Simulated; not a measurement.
# SeCr2, PBE: a self-consistent calculation at fixed positions

Program: an electronic-structure code (development build), plane waves with its own PAW datasets. The cell is a known structure type with other elements put in, at an estimated volume. It was generated, and needn't be a real material.

## Input

Lengths are in Å, energies in eV and positions fractional. Keys for the starting density, mixing and convergence are left out.

```yaml
crystal:
  lattice:
    - [0.0, 3.020102, 3.020102]
    - [3.020102, 0.0, 3.020102]
    - [3.020102, 3.020102, 0.0]
  atoms:
    - { symbol: Se, position: [0.0, 0.0, 0.0] }
    - { symbol: Cr, position: [0.25, 0.25, 0.25] }
    - { symbol: Cr, position: [0.75, 0.75, 0.75] }
kpoints:
  mp_grid: { grid: [5, 5, 5], shift: [0.0, 0.0, 0.0] }
magnetization:
  spin_polarized: false
scf:
  occupations: { method: gaussian, width: 0.0307 }
  lower_state_search: "off"
hamiltonian:
  pseudopotentials: { kind: paw }
  xc: pbe
basis:
  ecutwfc: 420
```

## Result

- Free energy: -12221.6766 eV per cell, -4073.8922 eV per atom (its zero depends on the PAW datasets)
- Energy extrapolated to zero smearing: -12221.6736 eV per cell
- Valence electrons: 44
- k-points at the start of the run: 10
- Spin: not polarised

Electrons near each atom are the smooth valence density's integral over a sphere (radii in Å: Se 1.40, Cr 1.40). The spheres may overlap, only waves up to 11 Å⁻¹ are summed, and the values aren't ionic charges.

| Atom | Electrons |
|---|---|
| Se 1 | 15.24 |
| Cr 2 | 13.17 |
| Cr 3 | 13.17 |

Long-wave Fourier components of the smooth valence density, as its integral over the cell times exp(-iG·r), in electrons:

| h k l | d, Å | Re | Im |
|---|---|---|---|
| 0 0 1 | 3.487 | 11.8 | 0.00 |
| 0 1 0 | 3.487 | 11.8 | 0.00 |
| 1 0 0 | 3.487 | 11.8 | 0.00 |
| 1 1 1 | 3.487 | 11.8 | 0.00 |
| 0 1 1 | 3.020 | -7.93 | 0.00 |
| 1 0 1 | 3.020 | -7.93 | 0.00 |
| 1 1 0 | 3.020 | -7.93 | 0.00 |
| 0 1 -1 | 2.135 | 22.5 | 0.00 |
| 1 0 -1 | 2.135 | 22.5 | 0.00 |
| 1 1 2 | 2.135 | 22.5 | 0.00 |
| 1 2 1 | 2.135 | 22.5 | 0.00 |
| 1 -1 0 | 2.135 | 22.5 | 0.00 |
| 2 1 1 | 2.135 | 22.5 | 0.00 |
| 0 1 2 | 1.821 | 6.97 | 0.00 |

This state isn't known to be the ground state.
